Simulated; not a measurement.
# Sn2Rb4Au7, a composed functional: a self-consistent calculation at fixed positions

Program: an electronic-structure code (development build), plane waves with its own PAW datasets. The cell matches entry 7209423 of the Crystallography Open Database, at 0.973 times its volume per atom.

## Input

Lengths are in Å, energies in eV and positions fractional. Keys for the starting density, mixing and convergence are left out.

```yaml
crystal:
  lattice:
    - [3.36982124, 1.9455676, 9.6091882]
    - [-3.36982124, 1.9455676, 9.6091882]
    - [0.0, -3.89113521, 9.6091882]
  atoms:
    - { symbol: Sn, position: [0.4507, 0.4507, 0.4507] }
    - { symbol: Sn, position: [0.5493, 0.5493, 0.5493] }
    - { symbol: Rb, position: [0.8122, 0.8122, 0.8122] }
    - { symbol: Rb, position: [0.1878, 0.1878, 0.1878] }
    - { symbol: Au, position: [0.0, 0.0, 0.0] }
    - { symbol: Au, position: [0.7867, 0.1954, 0.7867] }
    - { symbol: Au, position: [0.7867, 0.7867, 0.1954] }
    - { symbol: Au, position: [0.1954, 0.7867, 0.7867] }
    - { symbol: Au, position: [0.2133, 0.8046, 0.2133] }
    - { symbol: Au, position: [0.8046, 0.2133, 0.2133] }
    - { symbol: Au, position: [0.2133, 0.2133, 0.8046] }
    - { symbol: Rb, position: [0.6848, 0.6848, 0.6848] }
    - { symbol: Rb, position: [0.3152, 0.3152, 0.3152] }
kpoints:
  mp_grid: { grid: [3, 3, 3], shift: [0.0, 0.0, 0.0] }
magnetization:
  spin_polarized: false
scf:
  occupations: { method: fermi_dirac, width: 0.0576 }
  lower_state_search: "off"
hamiltonian:
  pseudopotentials: { kind: paw }
  xc:
    exchange: { pbe: { weight: 1.0, kappa: 0.82, mu: 0.2361 } }
    correlation: pbe
basis:
  ecutwfc: 420
```

## Result

- Free energy: -117423.3436 eV per cell, -9032.5649 eV per atom (its zero depends on the PAW datasets)
- Energy extrapolated to zero smearing: -117423.3304 eV per cell
- Valence electrons: 197
- k-points at the start of the run: 6
- Spin: not polarised

Electrons near each atom are the smooth valence density's integral over a sphere (radii in Å: Sn 1.40, Rb 1.40, Au 1.40). The spheres may overlap, only waves up to 11 Å⁻¹ are summed, and the values aren't ionic charges.

| Atom | Electrons |
|---|---|
| Sn 1 | 12.46 |
| Sn 2 | 12.46 |
| Rb 3 | 7.46 |
| Rb 4 | 7.46 |
| Au 5 | 17.93 |
| Au 6 | 17.92 |
| Au 7 | 17.92 |
| Au 8 | 17.92 |
| Au 9 | 17.92 |
| Au 10 | 17.92 |
| Au 11 | 17.92 |
| Rb 12 | 7.46 |
| Rb 13 | 7.46 |

Long-wave Fourier components of the smooth valence density, as its integral over the cell times exp(-iG·r), in electrons:

| h k l | d, Å | Re | Im |
|---|---|---|---|
| 1 1 1 | 9.609 | 15.5 | 0.00 |
| 0 0 1 | 5.721 | 19.9 | 0.00 |
| 0 1 0 | 5.721 | 19.9 | 0.00 |
| 1 0 0 | 5.721 | 19.9 | 0.00 |
| 0 1 1 | 5.410 | 51.8 | 0.00 |
| 1 0 1 | 5.410 | 51.8 | 0.00 |
| 1 1 0 | 5.410 | 51.8 | 0.00 |
| 2 2 2 | 4.805 | -63.2 | 0.00 |
| 2 1 1 | 4.536 | -6.17 | 0.00 |
| 1 1 2 | 4.536 | -6.17 | 0.00 |
| 1 2 1 | 4.536 | -6.17 | 0.00 |
| 1 2 2 | 4.102 | -1.02 | 0.00 |
| 2 1 2 | 4.102 | -1.02 | 0.00 |
| 2 2 1 | 4.102 | -1.02 | 0.00 |

This state isn't known to be the ground state.
